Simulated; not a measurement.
# Mn4Ge2O8, r2SCAN: a self-consistent calculation at fixed positions

Program: an electronic-structure code (development build), plane waves with its own PAW datasets. The cell is a slab in vacuum. It was generated, and needn't be a real material.

## Input

Lengths are in Å, energies in eV and positions fractional. Keys for the starting density, mixing and convergence are left out.

```yaml
crystal:
  lattice:
    - [3.038682, 0.0, 0.0]
    - [-0.007348, 9.552257, 0.0]
    - [0.0, 0.0, 21.92686556]
  atoms:
    - { symbol: Mn, position: [0.606394, 0.310043, 0.50991385] }
    - { symbol: Mn, position: [0.529505, 0.676995, 0.47298034] }
    - { symbol: Mn, position: [0.521877, 0.165994, 0.38765231] }
    - { symbol: Mn, position: [0.464285, 0.820412, 0.60204689] }
    - { symbol: Ge, position: [0.944312, 0.999625, 0.49729395] }
    - { symbol: Ge, position: [0.994588, 0.486362, 0.61234769] }
    - { symbol: O, position: [0.594645, 0.026916, 0.55212103] }
    - { symbol: O, position: [0.496042, 0.951722, 0.43231636] }
    - { symbol: O, position: [0.517179, 0.467124, 0.42724704] }
    - { symbol: O, position: [0.513506, 0.521399, 0.56699938] }
    - { symbol: O, position: [0.014123, 0.301414, 0.59724917] }
    - { symbol: O, position: [0.977323, 0.70163, 0.40854594] }
    - { symbol: O, position: [0.000784, 0.172196, 0.47860471] }
    - { symbol: O, position: [0.990101, 0.819068, 0.53004675] }
kpoints:
  mp_grid: { grid: [6, 2, 1], shift: [0.5, 0.5, 0.0] }
magnetization:
  spin_polarized: false
scf:
  occupations: { method: fermi_dirac, width: 0.0112 }
  lower_state_search: "off"
hamiltonian:
  pseudopotentials: { kind: paw }
  xc: r2scan
efield:
  axis: 3
  dipole_correction: true
  amplitude: -0.197
basis:
  ecutwfc: 500
```

## Result

- Free energy: -28745.2078 eV per cell, -2053.2291 eV per atom (its zero depends on the PAW datasets)
- Energy extrapolated to zero smearing: -28745.2014 eV per cell
- Valence electrons: 136
- k-points at the start of the run: 6
- Spin: not polarised

Electrons near each atom are the smooth valence density's integral over a sphere (radii in Å: Mn 1.40, Ge 1.40, O 0.95). The spheres may overlap, only waves up to 11 Å⁻¹ are summed, and the values aren't ionic charges.

| Atom | Electrons |
|---|---|
| Mn 1 | 14.11 |
| Mn 2 | 14.01 |
| Mn 3 | 13.72 |
| Mn 4 | 13.92 |
| Ge 5 | 14.97 |
| Ge 6 | 13.88 |
| O 7 | 5.83 |
| O 8 | 5.54 |
| O 9 | 5.31 |
| O 10 | 5.76 |
| O 11 | 5.57 |
| O 12 | 5.35 |
| O 13 | 5.80 |
| O 14 | 5.66 |

Long-wave Fourier components of the smooth valence density, as its integral over the cell times exp(-iG·r), in electrons:

| h k l | d, Å | Re | Im |
|---|---|---|---|
| 0 0 1 | 21.927 | -121 | 6.21 |
| 0 0 2 | 10.963 | 81.5 | -9.05 |
| 0 1 0 | 9.552 | 3.07 | -0.46 |
| 0 1 1 | 8.757 | -11.2 | -9.24 |
| 0 1 -1 | 8.757 | 2.58 | 9.22 |
| 0 0 3 | 7.309 | -35.1 | 7.09 |
| 0 1 2 | 7.202 | 16.7 | 14.0 |
| 0 1 -2 | 7.202 | -2.10 | -12.3 |
| 0 1 3 | 5.805 | -16.1 | -10.5 |
| 0 1 -3 | 5.805 | -4.65 | 8.76 |
| 0 0 4 | 5.482 | -0.92 | -1.36 |
| 0 2 0 | 4.776 | -3.36 | 1.18 |
| 0 1 4 | 4.755 | 9.52 | -0.30 |
| 0 1 -4 | 4.755 | 14.5 | -1.80 |

This state isn't known to be the ground state.
